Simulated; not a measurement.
# Si2As2Ti2O4YClBi2, PBE: a self-consistent calculation at fixed positions

Program: an electronic-structure code (development build), plane waves with its own PAW datasets. The cell is a stack of two films. It was generated, and needn't be a real material.

## Input

Lengths are in Å, energies in eV and positions fractional. Keys for the starting density, mixing and convergence are left out.

```yaml
crystal:
  lattice:
    - [3.754406, -0.061545, 0.064296]
    - [0.140234, -8.62072, -0.052916]
    - [0.141637, 0.051159, 7.995762]
  atoms:
    - { symbol: Si, position: [0.21362, 0.800374, 0.28511] }
    - { symbol: Si, position: [0.724813, 0.796127, 0.075727] }
    - { symbol: As, position: [0.762152, 0.411646, 0.265658] }
    - { symbol: As, position: [0.116871, 0.19909, 0.088874] }
    - { symbol: Ti, position: [0.680877, 0.037019, 0.292616], spin: 1.0 }
    - { symbol: Ti, position: [0.178992, 0.510407, 0.08621], spin: 1.0 }
    - { symbol: O, position: [0.43599, 0.922518, 0.842732] }
    - { symbol: O, position: [0.975951, 0.896254, 0.559997] }
    - { symbol: O, position: [0.481719, 0.226147, 0.873284] }
    - { symbol: O, position: [0.875876, 0.203223, 0.577422] }
    - { symbol: "Y", position: [0.038932, 0.066483, 0.806026] }
    - { symbol: Cl, position: [0.01963, 0.571102, 0.852783] }
    - { symbol: Bi, position: [0.452536, 0.78199, 0.565828] }
    - { symbol: Bi, position: [0.514995, 0.314906, 0.580617] }
kpoints:
  mp_grid: { grid: [5, 2, 3], shift: [0.5, 0.0, 0.0] }
magnetization:
  spin_polarized: true
scf:
  occupations: { method: fermi_dirac }
hamiltonian:
  pseudopotentials: { kind: paw }
  xc: pbe
basis:
  ecutwfc: 420
```

## Result

- Free energy: -47968.8291 eV per cell, -3426.3449 eV per atom (its zero depends on the PAW datasets)
- Energy extrapolated to zero smearing: -47968.7143 eV per cell
- Valence electrons: 134
- k-points at the start of the run: 16
- Spin: collinear, with every site's spin moment under 0.01 μB

Electrons near each atom are the smooth valence density's integral over a sphere (radii in Å: Si 1.40, As 1.40, Ti 1.40, O 0.95, Y 1.40, Cl 1.28, Bi 1.40). The spheres may overlap, only waves up to 11 Å⁻¹ are summed, and the values aren't ionic charges.

| Atom | Electrons |
|---|---|
| Si 1 | 3.46 |
| Si 2 | 3.10 |
| As 3 | 14.22 |
| As 4 | 14.12 |
| Ti 5 | 10.62 |
| Ti 6 | 11.27 |
| O 7 | 5.66 |
| O 8 | 5.71 |
| O 9 | 5.59 |
| O 10 | 6.07 |
| Y 11 | 9.36 |
| Cl 12 | 6.39 |
| Bi 13 | 13.02 |
| Bi 14 | 13.80 |

Long-wave Fourier components of the smooth valence density, as its integral over the cell times exp(-iG·r), in electrons:

| h k l | d, Å | Re | Im |
|---|---|---|---|
| 0 1 0 | 8.617 | 6.99 | -21.6 |
| 0 0 1 | 7.992 | -0.75 | -2.72 |
| 0 1 -1 | 5.899 | -0.10 | -21.3 |
| 0 1 1 | 5.821 | -13.4 | 3.72 |
| 0 2 0 | 4.308 | -4.58 | 8.38 |
| 0 0 2 | 3.996 | -0.77 | -17.0 |
| 0 2 -1 | 3.814 | 10.3 | -7.78 |
| 0 2 1 | 3.771 | 17.3 | -33.0 |
| 1 0 0 | 3.751 | 0.57 | 1.27 |
| 0 1 -2 | 3.644 | 3.69 | -4.68 |
| 0 1 2 | 3.607 | -8.42 | 13.1 |
| 1 1 0 | 3.482 | 5.98 | -4.95 |
| 1 0 1 | 3.442 | 29.3 | -24.6 |
| 1 -1 0 | 3.399 | -8.10 | 6.48 |

This state isn't known to be the ground state.
